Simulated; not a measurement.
# Cl8Ag2Au2, PBE: a self-consistent calculation at fixed positions

Program: an electronic-structure code (development build), plane waves with its own PAW datasets. The cell is strained, with displaced atoms. It was generated, and needn't be a real material.

## Input

Lengths are in Å, energies in eV and positions fractional. Keys for the starting density, mixing and convergence are left out.

```yaml
crystal:
  lattice:
    - [-0.053823, 4.38107, 0.017983]
    - [3.025352, -2.206735, 5.553252]
    - [10.053623, 2.033191, -5.654256]
  atoms:
    - { symbol: Cl, position: [0.31197, 0.123567, 0.148041] }
    - { symbol: Cl, position: [0.827526, 0.377857, 0.35508] }
    - { symbol: Cl, position: [0.709892, 0.86848, 0.851759] }
    - { symbol: Cl, position: [0.19279, 0.63295, 0.637992] }
    - { symbol: Cl, position: [0.236123, 0.323187, 0.916934] }
    - { symbol: Cl, position: [0.316603, 0.172885, 0.581695] }
    - { symbol: Cl, position: [0.741503, 0.663077, 0.092432] }
    - { symbol: Cl, position: [0.681892, 0.825174, 0.411923] }
    - { symbol: Ag, position: [0.744247, 0.268064, 0.747263] }
    - { symbol: Ag, position: [0.266797, 0.750905, 0.251985] }
    - { symbol: Au, position: [0.002123, 0.994622, 0.998407] }
    - { symbol: Au, position: [0.485016, 0.505478, 0.498724] }
kpoints:
  mp_grid: { grid: [5, 3, 2], shift: [0.5, 0.5, 0.0] }
magnetization:
  spin_polarized: false
scf:
  occupations: { method: fermi_dirac }
  lower_state_search: "off"
hamiltonian:
  pseudopotentials: { kind: paw }
  xc: pbe
basis:
  ecutwfc: 420
```

## Result

- Free energy: -50119.9829 eV per cell, -4176.6652 eV per atom (its zero depends on the PAW datasets)
- Energy extrapolated to zero smearing: -50119.9802 eV per cell
- Valence electrons: 132
- k-points at the start of the run: 16
- Spin: not polarised

Electrons near each atom are the smooth valence density's integral over a sphere (radii in Å: Cl 1.28, Ag 1.40, Au 1.40). The spheres may overlap, only waves up to 11 Å⁻¹ are summed, and the values aren't ionic charges.

| Atom | Electrons |
|---|---|
| Cl 1 | 6.18 |
| Cl 2 | 6.16 |
| Cl 3 | 6.23 |
| Cl 4 | 6.27 |
| Cl 5 | 6.19 |
| Cl 6 | 6.18 |
| Cl 7 | 6.16 |
| Cl 8 | 6.22 |
| Ag 9 | 17.75 |
| Ag 10 | 17.79 |
| Au 11 | 17.95 |
| Au 12 | 18.02 |

Long-wave Fourier components of the smooth valence density, as its integral over the cell times exp(-iG·r), in electrons:

| h k l | d, Å | Re | Im |
|---|---|---|---|
| 0 0 1 | 11.558 | -1.11 | -0.73 |
| 0 1 0 | 6.318 | -2.08 | 1.51 |
| 0 0 2 | 5.779 | 4.31 | 0.23 |
| 0 1 -1 | 5.585 | 2.25 | 0.81 |
| 0 1 1 | 5.503 | 63.1 | -1.58 |
| 0 1 -2 | 4.302 | 1.93 | -0.04 |
| 0 1 2 | 4.227 | 0.38 | 0.52 |
| 1 -1 0 | 4.094 | 8.24 | 0.48 |
| 1 0 0 | 4.089 | -4.87 | -1.48 |
| 1 -1 1 | 4.066 | 6.53 | -1.99 |
| 1 0 1 | 4.046 | 6.63 | 3.20 |
| 0 0 3 | 3.853 | 0.31 | 0.69 |
| 1 0 -1 | 3.689 | 46.5 | -0.26 |
| 1 -1 -1 | 3.680 | 13.7 | -3.03 |

This state isn't known to be the ground state.
